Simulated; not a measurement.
# NiNO6Sr2, PBE +U: a self-consistent calculation at fixed positions

Program: an electronic-structure code (development build), plane waves with its own PAW datasets. The cell is a known structure type with other elements put in, at an estimated volume. It was generated, and needn't be a real material.

## Input

Lengths are in Å, energies in eV and positions fractional. Keys for the starting density, mixing and convergence are left out.

```yaml
crystal:
  lattice:
    - [0.0, 3.820069, 3.820069]
    - [3.820069, 0.0, 3.820069]
    - [3.820069, 3.820069, 0.0]
  atoms:
    - { symbol: Ni, position: [0.5, 0.5, 0.5], spin: 2.0 }
    - { symbol: "N", position: [0.0, 0.0, 0.0] }
    - { symbol: O, position: [0.725, 0.275, 0.275] }
    - { symbol: O, position: [0.275, 0.725, 0.275] }
    - { symbol: O, position: [0.275, 0.725, 0.725] }
    - { symbol: O, position: [0.725, 0.275, 0.725] }
    - { symbol: O, position: [0.275, 0.275, 0.725] }
    - { symbol: O, position: [0.725, 0.725, 0.275] }
    - { symbol: Sr, position: [0.25, 0.25, 0.25] }
    - { symbol: Sr, position: [0.75, 0.75, 0.75] }
kpoints:
  mp_grid: { grid: [4, 4, 4], shift: [0.0, 0.0, 0.0] }
magnetization:
  spin_polarized: true
scf:
  occupations: { method: fermi_dirac, width: 0.1366 }
hamiltonian:
  pseudopotentials: { kind: paw }
  xc: pbe
  hubbard:
    sites: [{ species: Ni, l: d, u_eff: 3.46 }]
    projectors: all-electron-ortho-atomic
basis:
  ecutwfc: 420
```

## Result

- Free energy: -16705.3406 eV per cell, -1670.5341 eV per atom (its zero depends on the PAW datasets)
- Energy extrapolated to zero smearing: -16705.1102 eV per cell
- Valence electrons: 79
- k-points at the start of the run: 8
- Spin: collinear, with every site's spin moment under 0.01 μB

Electrons near each atom are the smooth valence density's integral over a sphere (radii in Å: Ni 1.38, N 1.02, O 0.95, Sr 1.40). The spheres may overlap, only waves up to 11 Å⁻¹ are summed, and the values aren't ionic charges.

| Atom | Electrons |
|---|---|
| Ni 1 | 21.20 |
| N 2 | 4.03 |
| O 3 | 5.61 |
| O 4 | 5.61 |
| O 5 | 5.61 |
| O 6 | 5.61 |
| O 7 | 5.61 |
| O 8 | 5.61 |
| Sr 9 | 8.08 |
| Sr 10 | 8.08 |

Eigenvalues of the Hubbard occupation matrices (spin up; spin down):

- Ni 1 3d: 0.57 0.57 0.98 0.98 0.98; 0.57 0.57 0.98 0.98 0.98

Long-wave Fourier components of the smooth valence density, as its integral over the cell times exp(-iG·r), in electrons:

| h k l | d, Å | Re | Im |
|---|---|---|---|
| 0 0 1 | 4.411 | -16.4 | 0.00 |
| 0 1 0 | 4.411 | -16.4 | 0.00 |
| 1 0 0 | 4.411 | -16.4 | 0.00 |
| 1 1 1 | 4.411 | -16.4 | 0.00 |
| 0 1 1 | 3.820 | 16.9 | 0.00 |
| 1 0 1 | 3.820 | 16.9 | 0.00 |
| 1 1 0 | 3.820 | 16.9 | 0.00 |
| 0 1 -1 | 2.701 | 16.1 | 0.00 |
| 1 0 -1 | 2.701 | 16.1 | 0.00 |
| 1 1 2 | 2.701 | 16.1 | 0.00 |
| 1 2 1 | 2.701 | 16.1 | 0.00 |
| 1 -1 0 | 2.701 | 16.1 | 0.00 |
| 2 1 1 | 2.701 | 16.1 | 0.00 |
| 0 1 2 | 2.304 | -8.23 | 0.00 |

This state isn't known to be the ground state.
